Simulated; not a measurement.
# Br4F15ORb4, PBEsol: a self-consistent calculation at fixed positions

Program: an electronic-structure code (development build), plane waves with its own PAW datasets. The cell is a crystal's, with a point defect. It was generated, and needn't be a real material.

## Input

Lengths are in Å, energies in eV and positions fractional. Keys for the starting density, mixing and convergence are left out.

```yaml
crystal:
  lattice:
    - [-3.210193, 3.158062, 5.926513]
    - [6.46139, 0.071229, -0.016709]
    - [3.352652, 9.639077, -5.938914]
  atoms:
    - { symbol: Br, position: [0.241089, 0.991525, 0.247225] }
    - { symbol: Br, position: [0.752745, 0.995138, 0.749073] }
    - { symbol: Br, position: [0.988072, 0.493159, 0.998821] }
    - { symbol: Br, position: [0.492073, 0.474901, 0.500288] }
    - { symbol: F, position: [0.506993, 0.269868, 0.252791] }
    - { symbol: F, position: [0.99835, 0.257236, 0.765444] }
    - { symbol: F, position: [0.25089, 0.464993, 0.015535] }
    - { symbol: F, position: [0.762983, 0.475848, 0.517841] }
    - { symbol: F, position: [0.352442, 0.968006, 0.118703] }
    - { symbol: F, position: [0.847943, 0.958753, 0.627221] }
    - { symbol: F, position: [0.075078, 0.78324, 0.866346] }
    - { symbol: F, position: [0.605739, 0.773608, 0.359096] }
    - { symbol: F, position: [0.23556, 0.5087, 0.494542] }
    - { symbol: F, position: [0.762737, 0.530363, 0.98934] }
    - { symbol: O, position: [0.997358, 0.745334, 0.230601] }
    - { symbol: F, position: [0.499045, 0.745044, 0.739585] }
    - { symbol: F, position: [0.413156, 0.245035, 0.628772] }
    - { symbol: F, position: [0.910903, 0.257488, 0.137006] }
    - { symbol: F, position: [0.134968, 0.026585, 0.379819] }
    - { symbol: F, position: [0.65766, 0.031771, 0.887221] }
    - { symbol: Rb, position: [0.011654, 0.998629, 0.008731] }
    - { symbol: Rb, position: [0.498121, 0.991606, 0.497315] }
    - { symbol: Rb, position: [0.236518, 0.502493, 0.230546] }
    - { symbol: Rb, position: [0.733872, 0.475381, 0.751345] }
kpoints:
  mp_grid: { grid: [3, 3, 2], shift: [0.0, 0.5, 0.5] }
magnetization:
  spin_polarized: false
scf:
  occupations: { method: fermi_dirac, width: 0.0225 }
  lower_state_search: "off"
hamiltonian:
  pseudopotentials: { kind: paw }
  xc: pbesol
total_charge: -1
basis:
  ecutwfc: 420
```

## Result

- Free energy: -36368.2134 eV per cell, -1515.3422 eV per atom (its zero depends on the PAW datasets)
- Energy extrapolated to zero smearing: -36368.2124 eV per cell
- Valence electrons: 176
- k-points at the start of the run: 9
- Spin: not polarised

Electrons near each atom are the smooth valence density's integral over a sphere (radii in Å: Br 1.40, F 0.96, O 0.95, Rb 1.40). The spheres may overlap, only waves up to 11 Å⁻¹ are summed, and the values aren't ionic charges.

| Atom | Electrons |
|---|---|
| Br 1 | 6.66 |
| Br 2 | 6.76 |
| Br 3 | 6.87 |
| Br 4 | 6.63 |
| F 5 | 6.66 |
| F 6 | 6.65 |
| F 7 | 6.64 |
| F 8 | 6.61 |
| F 9 | 6.67 |
| F 10 | 6.68 |
| F 11 | 6.65 |
| F 12 | 6.58 |
| F 13 | 6.60 |
| F 14 | 6.71 |
| O 15 | 5.54 |
| F 16 | 6.66 |
| F 17 | 6.73 |
| F 18 | 6.67 |
| F 19 | 6.65 |
| F 20 | 6.63 |
| Rb 21 | 7.55 |
| Rb 22 | 7.50 |
| Rb 23 | 7.54 |
| Rb 24 | 7.52 |

Long-wave Fourier components of the smooth valence density, as its integral over the cell times exp(-iG·r), in electrons:

| h k l | d, Å | Re | Im |
|---|---|---|---|
| 0 0 1 | 11.266 | 2.43 | -0.02 |
| 1 0 0 | 6.713 | 2.25 | 1.58 |
| 1 0 -1 | 5.921 | 59.0 | -0.11 |
| 1 -1 -1 | 5.683 | 0.37 | -1.48 |
| 0 1 0 | 5.659 | 0.78 | -2.29 |
| 0 1 1 | 5.644 | -0.15 | 0.66 |
| 0 0 2 | 5.633 | -0.73 | -4.32 |
| 1 0 1 | 5.624 | -1.14 | -0.96 |
| 1 -1 0 | 5.561 | 0.79 | -0.84 |
| 1 -1 -2 | 4.696 | -0.67 | -3.74 |
| 0 1 -1 | 4.622 | 0.00 | 0.20 |
| 0 1 2 | 4.597 | -31.8 | 3.90 |
| 1 -1 1 | 4.496 | -27.3 | 0.61 |
| 1 0 -2 | 4.445 | 4.97 | -3.39 |

This state isn't known to be the ground state.
